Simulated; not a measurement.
# Ba2Ti2O6, PBE +U: a self-consistent calculation at fixed positions

Program: an electronic-structure code (development build), plane waves with its own PAW datasets. The cell matches entry 9016084 of the Crystallography Open Database, at 1.048 times its volume per atom.

## Input

Lengths are in Å, energies in eV and positions fractional. Keys for the starting density, mixing and convergence are left out.

```yaml
crystal:
  lattice:
    - [-4.04644991, 0.0, 0.0]
    - [0.0, -2.88144894, 2.89033588]
    - [0.0, 5.76289788, 5.78067175]
  atoms:
    - { symbol: Ba, position: [0.0, 0.0, 0.0] }
    - { symbol: Ba, position: [0.0, 0.0, 0.5] }
    - { symbol: Ti, position: [0.5, 0.5079, 0.25395] }
    - { symbol: Ti, position: [0.5, 0.5079, 0.75395] }
    - { symbol: O, position: [0.0, 0.4921, 0.24605] }
    - { symbol: O, position: [0.0, 0.4921, 0.74605] }
    - { symbol: O, position: [0.5, 0.99371, 0.251255] }
    - { symbol: O, position: [0.5, 0.99371, 0.751255] }
    - { symbol: O, position: [0.5, 0.50251, 0.496855] }
    - { symbol: O, position: [0.5, 0.50251, 0.996855] }
kpoints:
  mp_grid: { grid: [5, 5, 3], shift: [0.0, 0.0, 0.0] }
magnetization:
  spin_polarized: true
scf:
  occupations: { method: cold, width: 0.02 }
hamiltonian:
  pseudopotentials: { kind: paw }
  xc: pbe
  hubbard:
    projectors: all-electron-ortho-atomic
    sites: [{ species: Ti, l: d, u_eff: 6.4 }]
basis:
  ecutwfc: 420
```

## Result

- Free energy: -20308.2708 eV per cell, -2030.8271 eV per atom (its zero depends on the PAW datasets)
- Energy extrapolated to zero smearing: -20308.2708 eV per cell
- Valence electrons: 80
- k-points at the start of the run: 24
- Spin: collinear, with every site's spin moment under 0.01 μB

Electrons near each atom are the smooth valence density's integral over a sphere (radii in Å: Ba 1.40, Ti 1.40, O 0.95). The spheres may overlap, only waves up to 11 Å⁻¹ are summed, and the values aren't ionic charges.

| Atom | Electrons |
|---|---|
| Ba 1 | 7.42 |
| Ba 2 | 7.42 |
| Ti 3 | 11.30 |
| Ti 4 | 11.30 |
| O 5 | 5.71 |
| O 6 | 5.71 |
| O 7 | 5.71 |
| O 8 | 5.71 |
| O 9 | 5.71 |
| O 10 | 5.71 |

Long-wave Fourier components of the smooth valence density, as its integral over the cell times exp(-iG·r), in electrons:

| h k l | d, Å | Re | Im |
|---|---|---|---|
| 0 1 0 | 4.081 | -16.8 | 0.93 |
| 0 0 2 | 4.081 | -16.8 | 0.93 |
| 1 0 0 | 4.046 | -16.8 | 0.00 |
| 0 1 2 | 2.890 | 11.0 | -0.94 |
| 0 1 -2 | 2.881 | 11.1 | 0.00 |
| 1 1 0 | 2.873 | 11.0 | -1.63 |
| 1 -1 0 | 2.873 | 11.0 | 1.63 |
| 1 0 2 | 2.873 | 11.0 | -1.63 |
| 1 0 -2 | 2.873 | 11.0 | 1.63 |
| 1 1 2 | 2.352 | 14.8 | 2.26 |
| 1 -1 -2 | 2.352 | 14.8 | -2.26 |
| 1 1 -2 | 2.347 | 14.7 | 0.00 |
| 1 -1 2 | 2.347 | 14.7 | 0.00 |
| 0 2 0 | 2.041 | 30.5 | -0.02 |

This state isn't known to be the ground state.
